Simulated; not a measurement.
# Sn2S2Pr3, PBE +U: a self-consistent calculation at fixed positions

Program: an electronic-structure code (development build), plane waves with its own PAW datasets. The cell is a known structure type with other elements put in, at an estimated volume. It was generated, and needn't be a real material.

## Input

Lengths are in Å, energies in eV and positions fractional. Keys for the starting density, mixing and convergence are left out.

```yaml
crystal:
  lattice:
    - [6.23131892, 0.0, 0.0]
    - [3.05139705, 5.43307796, 0.0]
    - [3.05139705, 1.78594646, 5.13115193]
  atoms:
    - { symbol: Sn, position: [0.5, 0.5, 0.5] }
    - { symbol: S, position: [0.215, 0.215, 0.215] }
    - { symbol: S, position: [0.785, 0.785, 0.785] }
    - { symbol: Sn, position: [0.0, 0.0, 0.0] }
    - { symbol: Pr, position: [0.0, 0.5, 0.5] }
    - { symbol: Pr, position: [0.5, 0.0, 0.5] }
    - { symbol: Pr, position: [0.5, 0.5, 0.0] }
kpoints:
  mp_grid: { grid: [4, 4, 4], shift: [0.5, 0.5, 0.5] }
magnetization:
  spin_polarized: true
scf:
  occupations: { method: fermi_dirac }
hamiltonian:
  pseudopotentials: { kind: paw }
  xc: pbe
  hubbard:
    projectors: all-electron-ortho-atomic
    sites: [{ species: Pr, l: f, u_eff: 2.58 }]
basis:
  ecutwfc: 420
```

## Result

- Free energy: -34656.4302 eV per cell, -4950.9186 eV per atom (its zero depends on the PAW datasets)
- Energy extrapolated to zero smearing: -34656.3316 eV per cell
- Valence electrons: 79
- k-points at the start of the run: 32 (the crystal's symmetry wasn't imposed)
- Spin: collinear
- Total spin moment of the cell: about 6.8 μB

Electrons near each atom are the smooth valence density's integral over a sphere (radii in Å: Sn 1.40, S 1.32, Pr 1.40). The spheres may overlap, only waves up to 11 Å⁻¹ are summed, and the values aren't ionic charges. The spin moments are the program's own, from other spheres that don't overlap.

| Atom | Electrons | Spin moment, μB |
|---|---|---|
| Sn 1 | 12.35 | 0.08 |
| S 2 | 5.52 | -0.02 |
| S 3 | 5.52 | -0.02 |
| Sn 4 | 12.33 | 0.00 |
| Pr 5 | 10.79 | 1.96 |
| Pr 6 | 10.79 | 1.96 |
| Pr 7 | 10.79 | 1.96 |

Long-wave Fourier components of the smooth valence density, as its integral over the cell times exp(-iG·r), in electrons:

| h k l | d, Å | Re | Im |
|---|---|---|---|
| 0 1 0 | 5.131 | -7.43 | 0.00 |
| 0 0 1 | 5.131 | -7.43 | 0.00 |
| 1 0 0 | 5.131 | -7.43 | 0.00 |
| 1 1 1 | 5.061 | 22.5 | 0.00 |
| 1 1 0 | 4.428 | 5.05 | 0.00 |
| 1 0 1 | 4.428 | 5.05 | 0.00 |
| 0 1 1 | 4.428 | 5.05 | 0.00 |
| 0 1 -1 | 3.148 | 16.8 | 0.00 |
| 1 -1 0 | 3.148 | 16.8 | 0.00 |
| 1 0 -1 | 3.148 | 16.8 | 0.00 |
| 1 2 1 | 3.115 | 14.6 | 0.00 |
| 1 1 2 | 3.115 | 14.6 | 0.00 |
| 2 1 1 | 3.115 | 14.6 | 0.00 |
| 1 -1 1 | 2.683 | 14.7 | 0.00 |

This state isn't known to be the ground state. An open f shell has many self-consistent states, and a run often ends in a higher one.
